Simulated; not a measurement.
# Zn11Br22, a composed functional: a self-consistent calculation at fixed positions

Program: an electronic-structure code (development build), plane waves with its own PAW datasets. The cell is a slab in vacuum. It was generated, and needn't be a real material.

## Input

Lengths are in Å, energies in eV and positions fractional. Keys for the starting density, mixing and convergence are left out.

```yaml
crystal:
  lattice:
    - [6.437076, 0.0, 0.0]
    - [-0.088136, -3.806819, 0.0]
    - [0.0, 0.0, 50.09407789]
  atoms:
    - { symbol: Zn, position: [0.123721, 0.329963, 0.20008795] }
    - { symbol: Zn, position: [0.33987, 0.798952, 0.26449301] }
    - { symbol: Zn, position: [0.531392, 0.342301, 0.32838004] }
    - { symbol: Zn, position: [0.691825, 0.898985, 0.38832954] }
    - { symbol: Zn, position: [0.854303, 0.411956, 0.45159195] }
    - { symbol: Zn, position: [0.048031, 0.854103, 0.51369863] }
    - { symbol: Zn, position: [0.209614, 0.367263, 0.57933609] }
    - { symbol: Zn, position: [0.426239, 0.847578, 0.64226376] }
    - { symbol: Zn, position: [0.58376, 0.314215, 0.7027107] }
    - { symbol: Zn, position: [0.766752, 0.83924, 0.76996021] }
    - { symbol: Zn, position: [0.982778, 0.333324, 0.83031927] }
    - { symbol: Br, position: [0.787914, 0.404172, 0.16968074] }
    - { symbol: Br, position: [0.943704, 0.812178, 0.23386792] }
    - { symbol: Br, position: [0.155307, 0.370943, 0.29467768] }
    - { symbol: Br, position: [0.34066, 0.896355, 0.3587751] }
    - { symbol: Br, position: [0.520711, 0.362403, 0.41984106] }
    - { symbol: Br, position: [0.71344, 0.824841, 0.48608911] }
    - { symbol: Br, position: [0.882607, 0.390284, 0.54646406] }
    - { symbol: Br, position: [0.08537, 0.865904, 0.60864929] }
    - { symbol: Br, position: [0.271887, 0.352111, 0.66989291] }
    - { symbol: Br, position: [0.459923, 0.808495, 0.7340137] }
    - { symbol: Br, position: [0.604007, 0.40895, 0.79891434] }
    - { symbol: Br, position: [0.293699, 0.871258, 0.17222784] }
    - { symbol: Br, position: [0.505358, 0.379214, 0.23388008] }
    - { symbol: Br, position: [0.662324, 0.853839, 0.30023754] }
    - { symbol: Br, position: [0.829063, 0.388736, 0.35636451] }
    - { symbol: Br, position: [0.040369, 0.889226, 0.41902381] }
    - { symbol: Br, position: [0.223446, 0.428555, 0.48294731] }
    - { symbol: Br, position: [0.420502, 0.89698, 0.55037822] }
    - { symbol: Br, position: [0.586478, 0.387434, 0.60500349] }
    - { symbol: Br, position: [0.753037, 0.864691, 0.67209965] }
    - { symbol: Br, position: [0.947561, 0.355992, 0.73588195] }
    - { symbol: Br, position: [0.124591, 0.908595, 0.79925283] }
kpoints:
  mp_grid: { grid: [3, 5, 1], shift: [0.5, 0.5, 0.0] }
magnetization:
  spin_polarized: false
scf:
  occupations: { method: fermi_dirac }
  lower_state_search: "off"
hamiltonian:
  pseudopotentials: { kind: paw }
  xc: { exchange: { rpw86: 0.3, rpbe: 0.7 }, correlation: lyp }
efield:
  axis: 3
  dipole_correction: true
basis:
  ecutwfc: 420
```

## Result

- Free energy: -98224.9379 eV per cell, -2976.5133 eV per atom (its zero depends on the PAW datasets)
- Energy extrapolated to zero smearing: -98224.7901 eV per cell
- Valence electrons: 286
- k-points at the start of the run: 8
- Spin: not polarised

Electrons near each atom are the smooth valence density's integral over a sphere (radii in Å: Zn 1.40, Br 1.40). The spheres may overlap, only waves up to 11 Å⁻¹ are summed, and the values aren't ionic charges.

| Atom | Electrons |
|---|---|
| Zn 1 | 10.91 |
| Zn 2 | 10.95 |
| Zn 3 | 11.19 |
| Zn 4 | 10.98 |
| Zn 5 | 10.91 |
| Zn 6 | 10.95 |
| Zn 7 | 11.01 |
| Zn 8 | 10.99 |
| Zn 9 | 11.03 |
| Zn 10 | 10.97 |
| Zn 11 | 10.91 |
| Br 12 | 5.85 |
| Br 13 | 6.00 |
| Br 14 | 6.07 |
| Br 15 | 6.09 |
| Br 16 | 6.07 |
| Br 17 | 6.10 |
| Br 18 | 6.07 |
| Br 19 | 6.14 |
| Br 20 | 6.15 |
| Br 21 | 6.13 |
| Br 22 | 6.07 |
| Br 23 | 5.99 |
| Br 24 | 6.04 |
| Br 25 | 6.15 |
| Br 26 | 6.17 |
| Br 27 | 6.04 |
| Br 28 | 6.07 |
| Br 29 | 6.05 |
| Br 30 | 6.05 |
| Br 31 | 6.11 |
| Br 32 | 6.03 |
| Br 33 | 6.07 |

Long-wave Fourier components of the smooth valence density, as its integral over the cell times exp(-iG·r), in electrons:

| h k l | d, Å | Re | Im |
|---|---|---|---|
| 0 0 1 | 50.094 | -109 | -1.46 |
| 0 0 2 | 25.047 | -60.8 | 0.02 |
| 0 0 3 | 16.698 | -9.04 | 0.67 |
| 0 0 4 | 12.524 | 18.4 | -1.46 |
| 0 0 5 | 10.019 | 27.4 | 1.66 |
| 0 0 6 | 8.349 | 11.9 | 0.07 |
| 0 0 7 | 7.156 | -10.1 | 0.07 |
| 1 0 0 | 6.435 | -3.28 | 5.78 |
| 1 0 1 | 6.383 | -3.58 | 0.55 |
| 1 0 -1 | 6.383 | 19.3 | -6.86 |
| 0 0 8 | 6.262 | -18.0 | 0.85 |
| 1 0 2 | 6.233 | -7.77 | 4.03 |
| 1 0 -2 | 6.233 | 56.2 | -8.52 |
| 1 0 3 | 6.005 | -8.80 | 4.87 |

This state isn't known to be the ground state.
